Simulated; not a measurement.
# Mg4Pd4Eu4, PBE: a self-consistent calculation at fixed positions

Program: an electronic-structure code (development build), plane waves with its own PAW datasets. The cell matches entry 1536950 of the Crystallography Open Database, at 1.049 times its volume per atom.

## Input

Lengths are in Å, energies in eV and positions fractional. Keys for the starting density, mixing and convergence are left out.

```yaml
crystal:
  lattice:
    - [7.660603, 0.0, 0.0]
    - [0.0, 4.474012, 0.0]
    - [0.0, 0.0, 8.803012]
  atoms:
    - { symbol: Mg, position: [0.1368, 0.25, 0.0623] }
    - { symbol: Mg, position: [0.3632, 0.75, 0.5623] }
    - { symbol: Mg, position: [0.6368, 0.25, 0.4377] }
    - { symbol: Mg, position: [0.8632, 0.75, 0.9377] }
    - { symbol: Pd, position: [0.2748, 0.25, 0.37819] }
    - { symbol: Pd, position: [0.2252, 0.75, 0.87819] }
    - { symbol: Pd, position: [0.7748, 0.25, 0.12181] }
    - { symbol: Pd, position: [0.7252, 0.75, 0.62181] }
    - { symbol: Eu, position: [0.0298, 0.25, 0.67711] }
    - { symbol: Eu, position: [0.4702, 0.75, 0.17711] }
    - { symbol: Eu, position: [0.5298, 0.25, 0.82289] }
    - { symbol: Eu, position: [0.9702, 0.75, 0.32289] }
kpoints:
  mp_grid: { grid: [3, 4, 2], shift: [0.5, 0.0, 0.0] }
magnetization:
  spin_polarized: false
scf:
  occupations: { method: fermi_dirac }
  lower_state_search: "off"
hamiltonian:
  pseudopotentials: { kind: paw }
  xc: pbe
basis:
  ecutwfc: 420
```

## Result

- Free energy: -70633.1454 eV per cell, -5886.0954 eV per atom (its zero depends on the PAW datasets)
- Energy extrapolated to zero smearing: -70631.3214 eV per cell
- Valence electrons: 180
- k-points at the start of the run: 12
- Spin: not polarised

Electrons near each atom are the smooth valence density's integral over a sphere (radii in Å: Mg 1.40, Pd 1.40, Eu 1.40). The spheres may overlap, only waves up to 11 Å⁻¹ are summed, and the values aren't ionic charges.

| Atom | Electrons |
|---|---|
| Mg 1 | 8.94 |
| Mg 2 | 8.94 |
| Mg 3 | 8.94 |
| Mg 4 | 8.94 |
| Pd 5 | 17.21 |
| Pd 6 | 17.21 |
| Pd 7 | 17.21 |
| Pd 8 | 17.21 |
| Eu 9 | 14.67 |
| Eu 10 | 14.67 |
| Eu 11 | 14.67 |
| Eu 12 | 14.67 |

Long-wave Fourier components of the smooth valence density, as its integral over the cell times exp(-iG·r), in electrons:

| h k l | d, Å | Re | Im |
|---|---|---|---|
| 1 0 1 | 5.779 | 4.03 | 0.00 |
| 1 0 -1 | 5.779 | 4.03 | 0.00 |
| 0 0 2 | 4.402 | -4.90 | 0.00 |
| 0 1 1 | 3.989 | -8.47 | 0.00 |
| 0 1 -1 | 3.989 | 8.47 | 0.00 |
| 2 0 0 | 3.830 | -13.9 | 0.00 |
| 1 0 2 | 3.816 | 30.5 | 0.00 |
| 1 0 -2 | 3.816 | -30.5 | 0.00 |
| 1 1 1 | 3.538 | 19.6 | 0.00 |
| 1 1 -1 | 3.538 | 19.6 | 0.00 |
| 1 -1 1 | 3.538 | -19.6 | 0.00 |
| 1 -1 -1 | 3.538 | -19.6 | 0.00 |
| 2 0 1 | 3.512 | 14.0 | 0.00 |
| 2 0 -1 | 3.512 | -14.0 | 0.00 |

This state isn't known to be the ground state.
